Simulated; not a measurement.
# Sn2Ir6, r2SCAN: a self-consistent calculation at fixed positions

Program: an electronic-structure code (development build), plane waves with its own PAW datasets. The cell is a known structure type with other elements put in, at an estimated volume. It was generated, and needn't be a real material.

## Input

Lengths are in Å, energies in eV and positions fractional. Keys for the starting density, mixing and convergence are left out.

```yaml
crystal:
  lattice:
    - [5.38888618, 0.0, 0.0]
    - [0.0, 5.38888618, 0.0]
    - [0.0, 0.0, 5.38888618]
  atoms:
    - { symbol: Sn, position: [0.0, 0.0, 0.0] }
    - { symbol: Sn, position: [0.5, 0.5, 0.5] }
    - { symbol: Ir, position: [0.25, 0.0, 0.5] }
    - { symbol: Ir, position: [0.5, 0.75, 0.0] }
    - { symbol: Ir, position: [0.75, 0.0, 0.5] }
    - { symbol: Ir, position: [0.5, 0.25, 0.0] }
    - { symbol: Ir, position: [0.0, 0.5, 0.75] }
    - { symbol: Ir, position: [0.0, 0.5, 0.25] }
kpoints:
  mp_grid: { grid: [4, 4, 4], shift: [0.5, 0.5, 0.5] }
magnetization:
  spin_polarized: false
scf:
  occupations: { method: gaussian, width: 0.0109 }
  lower_state_search: "off"
hamiltonian:
  pseudopotentials: { kind: paw }
  xc: r2scan
basis:
  ecutwfc: 500
```

## Result

- Free energy: -83761.4949 eV per cell, -10470.1869 eV per atom (its zero depends on the PAW datasets)
- Energy extrapolated to zero smearing: -83761.4936 eV per cell
- Valence electrons: 130
- k-points at the start of the run: 4
- Spin: not polarised

Electrons near each atom are the smooth valence density's integral over a sphere (radii in Å: Sn 1.40, Ir 1.40). The spheres may overlap, only waves up to 11 Å⁻¹ are summed, and the values aren't ionic charges.

| Atom | Electrons |
|---|---|
| Sn 1 | 12.09 |
| Sn 2 | 12.09 |
| Ir 3 | 15.67 |
| Ir 4 | 15.67 |
| Ir 5 | 15.67 |
| Ir 6 | 15.67 |
| Ir 7 | 15.67 |
| Ir 8 | 15.67 |

Long-wave Fourier components of the smooth valence density, as its integral over the cell times exp(-iG·r), in electrons:

| h k l | d, Å | Re | Im |
|---|---|---|---|
| 0 1 1 | 3.811 | -4.84 | 0.00 |
| 0 1 -1 | 3.811 | -4.84 | 0.00 |
| 1 0 1 | 3.811 | -4.84 | 0.00 |
| 1 0 -1 | 3.811 | -4.84 | 0.00 |
| 1 1 0 | 3.811 | -4.84 | 0.00 |
| 1 -1 0 | 3.811 | -4.84 | 0.00 |
| 0 0 2 | 2.694 | 32.4 | 0.00 |
| 0 2 0 | 2.694 | 32.4 | 0.00 |
| 2 0 0 | 2.694 | 32.4 | 0.00 |
| 0 1 2 | 2.410 | 30.7 | 0.00 |
| 0 1 -2 | 2.410 | 30.7 | 0.00 |
| 0 2 1 | 2.410 | -30.7 | 0.00 |
| 0 2 -1 | 2.410 | -30.7 | 0.00 |
| 1 0 2 | 2.410 | -30.7 | 0.00 |

This state isn't known to be the ground state.
